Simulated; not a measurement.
# Rb2Sb2F12, r2SCAN: a self-consistent calculation at fixed positions

Program: an electronic-structure code (development build), plane waves with its own PAW datasets. The cell is a known structure type with other elements put in, then strained and with its atoms displaced. It was generated, and needn't be a real material.

## Input

Lengths are in Å, energies in eV and positions fractional. Keys for the starting density, mixing and convergence are left out.

```yaml
crystal:
  lattice:
    - [4.197998, 5.986142, 0.091004]
    - [3.941909, -5.814742, 0.052613]
    - [-0.104582, -0.018711, -6.075446]
  atoms:
    - { symbol: Rb, position: [0.254632, 0.743824, 0.541066] }
    - { symbol: Rb, position: [0.76974, 0.267213, 0.460756] }
    - { symbol: Sb, position: [0.509564, 0.021065, 0.995356] }
    - { symbol: Sb, position: [0.008727, 0.494566, 0.981042] }
    - { symbol: F, position: [0.441141, 0.577982, 0.855441] }
    - { symbol: F, position: [0.077217, 0.924468, 0.845688] }
    - { symbol: F, position: [0.565583, 0.419796, 0.127152] }
    - { symbol: F, position: [0.922916, 0.056152, 0.161307] }
    - { symbol: F, position: [0.699274, 0.925297, 0.757518] }
    - { symbol: F, position: [0.812543, 0.579344, 0.752711] }
    - { symbol: F, position: [0.932645, 0.689968, 0.243562] }
    - { symbol: F, position: [0.563306, 0.800789, 0.24864] }
    - { symbol: F, position: [0.31401, 0.064673, 0.247157] }
    - { symbol: F, position: [0.189862, 0.428364, 0.250378] }
    - { symbol: F, position: [0.071547, 0.309986, 0.758403] }
    - { symbol: F, position: [0.416154, 0.185252, 0.755091] }
kpoints:
  mp_grid: { grid: [3, 3, 3], shift: [0.5, 0.5, 0.5] }
magnetization:
  spin_polarized: false
scf:
  occupations: { method: fermi_dirac }
  lower_state_search: "off"
hamiltonian:
  pseudopotentials: { kind: paw }
  xc: r2scan
basis:
  ecutwfc: 500
```

## Result

- Free energy: -29258.7597 eV per cell, -1828.6725 eV per atom (its zero depends on the PAW datasets)
- Energy extrapolated to zero smearing: -29258.4686 eV per cell
- Valence electrons: 132
- k-points at the start of the run: 14
- Spin: not polarised

Electrons near each atom are the smooth valence density's integral over a sphere (radii in Å: Rb 1.40, Sb 1.40, F 0.96). The spheres may overlap, only waves up to 11 Å⁻¹ are summed, and the values aren't ionic charges.

| Atom | Electrons |
|---|---|
| Rb 1 | 7.49 |
| Rb 2 | 7.48 |
| Sb 3 | 12.53 |
| Sb 4 | 12.63 |
| F 5 | 6.45 |
| F 6 | 6.46 |
| F 7 | 6.46 |
| F 8 | 6.45 |
| F 9 | 6.55 |
| F 10 | 6.58 |
| F 11 | 6.56 |
| F 12 | 6.55 |
| F 13 | 6.59 |
| F 14 | 6.59 |
| F 15 | 6.64 |
| F 16 | 6.60 |

Long-wave Fourier components of the smooth valence density, as the integral over the cell of the density times exp(-iG·r), in electrons:

| h k l | d, Å | Re | Im |
|---|---|---|---|
| 1 0 0 | 6.831 | 0.66 | -0.49 |
| 0 1 0 | 6.564 | -0.64 | -0.44 |
| 0 0 1 | 6.073 | 28.3 | 2.10 |
| 1 -1 0 | 5.896 | -17.1 | -0.02 |
| 1 0 -1 | 4.613 | -0.96 | -0.46 |
| 0 1 -1 | 4.514 | -0.70 | -0.50 |
| 1 0 1 | 4.468 | -2.99 | 1.52 |
| 0 1 1 | 4.403 | 0.82 | -2.91 |
| 1 -1 -1 | 4.241 | -1.04 | -1.11 |
| 1 -1 1 | 4.219 | 0.41 | -1.48 |
| 1 1 0 | 4.065 | -21.4 | 1.11 |
| 2 -1 0 | 3.600 | -1.95 | 2.24 |
| 1 -2 0 | 3.481 | 1.61 | -4.34 |
| 1 1 -1 | 3.434 | -16.1 | 5.52 |

This state isn't known to be the ground state.
